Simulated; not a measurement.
# Br2Zr, r2SCAN: a self-consistent calculation at fixed positions

Program: an electronic-structure code (development build), plane waves with its own PAW datasets. The cell is a known structure type with other elements put in, at an estimated volume. It was generated, and needn't be a real material.

## Input

Lengths are in Å, energies in eV and positions fractional. Keys for the starting density, mixing and convergence are left out.

```yaml
crystal:
  lattice:
    - [3.522126, 0.0, 0.0]
    - [-1.761063, 3.050252, 0.0]
    - [-1.761063, 1.016751, 6.727655]
  atoms:
    - { symbol: Br, position: [0.421, 0.579, 0.263] }
    - { symbol: Zr, position: [0.0, 0.0, 0.0] }
    - { symbol: Br, position: [0.246, 0.754, 0.738] }
kpoints:
  mp_grid: { grid: [6, 6, 3], shift: [0.0, 0.0, 0.5] }
magnetization:
  spin_polarized: false
scf:
  occupations: { method: fermi_dirac }
  lower_state_search: "off"
hamiltonian:
  pseudopotentials: { kind: paw }
  xc: r2scan
basis:
  ecutwfc: 500
```

## Result

- Free energy: -9785.1892 eV per cell, -3261.7297 eV per atom (its zero depends on the PAW datasets)
- Energy extrapolated to zero smearing: -9785.1887 eV per cell
- Valence electrons: 26
- k-points at the start of the run: 34
- Spin: not polarised

Electrons near each atom are the smooth valence density's integral over a sphere (radii in Å: Br 1.40, Zr 1.40). The spheres may overlap, only waves up to 11 Å⁻¹ are summed, and the values aren't ionic charges.

| Atom | Electrons |
|---|---|
| Br 1 | 6.25 |
| Zr 2 | 10.09 |
| Br 3 | 6.25 |

Long-wave Fourier components of the smooth valence density, as the integral over the cell of the density times exp(-iG·r), in electrons:

| h k l | d, Å | Re | Im |
|---|---|---|---|
| 0 0 1 | 6.728 | 9.24 | 0.00 |
| 0 0 2 | 3.364 | -0.03 | 0.04 |
| 0 1 0 | 3.016 | 3.43 | 4.19 |
| 1 0 0 | 3.016 | 3.43 | -4.19 |
| 1 -1 -1 | 3.016 | 3.43 | 4.19 |
| 0 1 1 | 2.920 | 4.43 | 2.07 |
| 1 -1 0 | 2.920 | 4.43 | 2.07 |
| 1 0 -1 | 2.920 | 4.43 | -2.07 |
| 0 1 -1 | 2.610 | 6.13 | -2.20 |
| 1 0 1 | 2.610 | 6.13 | 2.20 |
| 1 -1 -2 | 2.610 | 6.13 | -2.20 |
| 0 1 2 | 2.434 | 6.00 | -2.85 |
| 1 -1 1 | 2.434 | 6.00 | -2.85 |
| 1 0 -2 | 2.434 | 6.00 | 2.85 |

This state isn't known to be the ground state.
